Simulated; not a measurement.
# Ni2P2O8, a composed functional: a self-consistent calculation at fixed positions

Program: an electronic-structure code (development build), plane waves with its own PAW datasets. The cell is a known structure type with other elements put in, at an estimated volume. It was generated, and needn't be a real material.

## Input

Lengths are in Å, energies in eV and positions fractional. Keys for the starting density, mixing and convergence are left out.

```yaml
crystal:
  lattice:
    - [4.9451125, 0.0, 0.0]
    - [-2.44199024, 4.29427506, 0.0]
    - [0.0, 0.0, 8.08048834]
  atoms:
    - { symbol: Ni, position: [0.3539, 0.6361, 0.0625] }
    - { symbol: Ni, position: [0.6461, 0.3639, 0.5625] }
    - { symbol: P, position: [0.3137, 0.6982, 0.4371] }
    - { symbol: P, position: [0.6863, 0.3018, 0.9371] }
    - { symbol: O, position: [0.3346, 0.6673, 0.2621] }
    - { symbol: O, position: [0.6654, 0.3327, 0.7621] }
    - { symbol: O, position: [0.545, 0.978, 0.9774] }
    - { symbol: O, position: [0.455, 0.022, 0.4774] }
    - { symbol: O, position: [0.007, 0.451, 0.9837] }
    - { symbol: O, position: [0.993, 0.549, 0.4837] }
    - { symbol: O, position: [0.535, 0.441, 0.0247] }
    - { symbol: O, position: [0.465, 0.559, 0.5247] }
kpoints:
  mp_grid: { grid: [4, 4, 3], shift: [0.0, 0.0, 0.5] }
magnetization:
  spin_polarized: false
scf:
  occupations: { method: fermi_dirac }
  lower_state_search: "off"
hamiltonian:
  pseudopotentials: { kind: paw }
  xc: { exchange: rpbe, correlation: lyp }
total_charge: -2
basis:
  ecutwfc: 420
```

## Result

- Free energy: -17745.4645 eV per cell, -1478.7887 eV per atom (its zero depends on the PAW datasets)
- Energy extrapolated to zero smearing: -17745.2242 eV per cell
- Valence electrons: 96
- k-points at the start of the run: 20
- Spin: not polarised

Electrons near each atom are the smooth valence density's integral over a sphere (radii in Å: Ni 1.38, P 1.39, O 0.95). The spheres may overlap, only waves up to 11 Å⁻¹ are summed, and the values aren't ionic charges.

| Atom | Electrons |
|---|---|
| Ni 1 | 21.28 |
| Ni 2 | 21.28 |
| P 3 | 12.47 |
| P 4 | 12.47 |
| O 5 | 6.27 |
| O 6 | 6.27 |
| O 7 | 6.27 |
| O 8 | 6.27 |
| O 9 | 6.27 |
| O 10 | 6.27 |
| O 11 | 6.26 |
| O 12 | 6.26 |

Long-wave Fourier components of the smooth valence density, as its integral over the cell times exp(-iG·r), in electrons:

| h k l | d, Å | Re | Im |
|---|---|---|---|
| 1 0 0 | 4.299 | -36.3 | 0.00 |
| 0 1 0 | 4.294 | -36.8 | 0.00 |
| 1 -1 0 | 4.272 | -26.5 | 0.00 |
| 0 0 2 | 4.040 | 44.9 | -14.3 |
| 1 0 1 | 3.795 | -19.5 | -12.4 |
| 1 0 -1 | 3.795 | 19.5 | -12.4 |
| 0 1 1 | 3.792 | 18.7 | 10.4 |
| 0 1 -1 | 3.792 | -18.7 | 10.4 |
| 1 -1 1 | 3.777 | 19.3 | 25.2 |
| 1 -1 -1 | 3.777 | -19.3 | 25.2 |
| 1 0 2 | 2.944 | -15.6 | 12.0 |
| 1 0 -2 | 2.944 | -15.6 | -12.0 |
| 0 1 2 | 2.943 | -16.4 | 14.4 |
| 0 1 -2 | 2.943 | -16.4 | -14.4 |

This state isn't known to be the ground state.
